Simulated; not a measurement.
# Ni2F4, PBE0: a self-consistent calculation at fixed positions

Program: an electronic-structure code (development build), plane waves with its own PAW datasets. The cell is strained, with displaced atoms. It was generated, and needn't be a real material.

## Input

Lengths are in Å, energies in eV and positions fractional. Keys for the starting density, mixing and convergence are left out.

```yaml
crystal:
  lattice:
    - [4.776589, -7.0e-05, 0.035909]
    - [-7.0e-05, 4.768007, 0.014243]
    - [0.023815, 0.009446, 3.15137]
  atoms:
    - { symbol: Ni, position: [0.980133, 0.967759, 0.993373], spin: 2.0 }
    - { symbol: Ni, position: [0.510972, 0.48167, 0.498699], spin: -2.0 }
    - { symbol: F, position: [0.309307, 0.308172, 0.049488] }
    - { symbol: F, position: [0.217753, 0.788599, 0.495086] }
    - { symbol: F, position: [0.732076, 0.728093, 0.995958] }
    - { symbol: F, position: [0.801536, 0.20224, 0.480801] }
kpoints:
  mp_grid: { grid: [4, 4, 6], shift: [0, 0, 0] }
magnetization:
  spin_polarized: true
scf:
  occupations: { method: fermi_dirac }
hamiltonian:
  pseudopotentials: { kind: paw }
  xc: pbe0
basis:
  ecutwfc: 420
```

## Result

- Free energy: -14910.6889 eV per cell, -2485.1148 eV per atom (its zero depends on the PAW datasets)
- Energy extrapolated to zero smearing: -14910.6889 eV per cell
- Valence electrons: 64
- k-points at the start of the run: 52
- Spin: collinear
- Total spin moment of the cell: about 0.0 μB

Electrons near each atom are the smooth valence density's integral over a sphere (radii in Å: Ni 1.38, F 0.96). The spheres may overlap, only waves up to 11 Å⁻¹ are summed, and the values aren't ionic charges. The spin moments are the program's own, from other spheres that don't overlap.

| Atom | Electrons | Spin moment, μB |
|---|---|---|
| Ni 1 | 17.98 | 1.61 |
| Ni 2 | 17.36 | -1.73 |
| F 3 | 6.76 | -0.06 |
| F 4 | 6.76 | 0.03 |
| F 5 | 6.89 | 0.01 |
| F 6 | 6.78 | 0.02 |

Long-wave Fourier components of the smooth valence density, as its integral over the cell times exp(-iG·r), in electrons:

| h k l | d, Å | Re | Im |
|---|---|---|---|
| 1 0 0 | 4.776 | 0.20 | 3.17 |
| 0 1 0 | 4.768 | 0.06 | 1.80 |
| 1 -1 0 | 3.374 | 29.4 | -2.95 |
| 1 1 0 | 3.374 | 28.9 | 7.31 |
| 0 0 1 | 3.151 | -0.23 | -2.00 |
| 1 0 1 | 2.649 | 18.9 | 2.42 |
| 0 1 1 | 2.636 | 17.5 | 5.34 |
| 0 1 -1 | 2.622 | 21.7 | 3.45 |
| 1 0 -1 | 2.612 | 21.2 | 0.50 |
| 2 0 0 | 2.388 | 7.13 | 4.48 |
| 0 2 0 | 2.384 | 6.36 | 8.85 |
| 1 1 1 | 2.320 | -16.8 | 5.97 |
| 1 -1 1 | 2.311 | 17.3 | 0.07 |
| 1 -1 -1 | 2.296 | 16.7 | 0.72 |

This state isn't known to be the ground state.
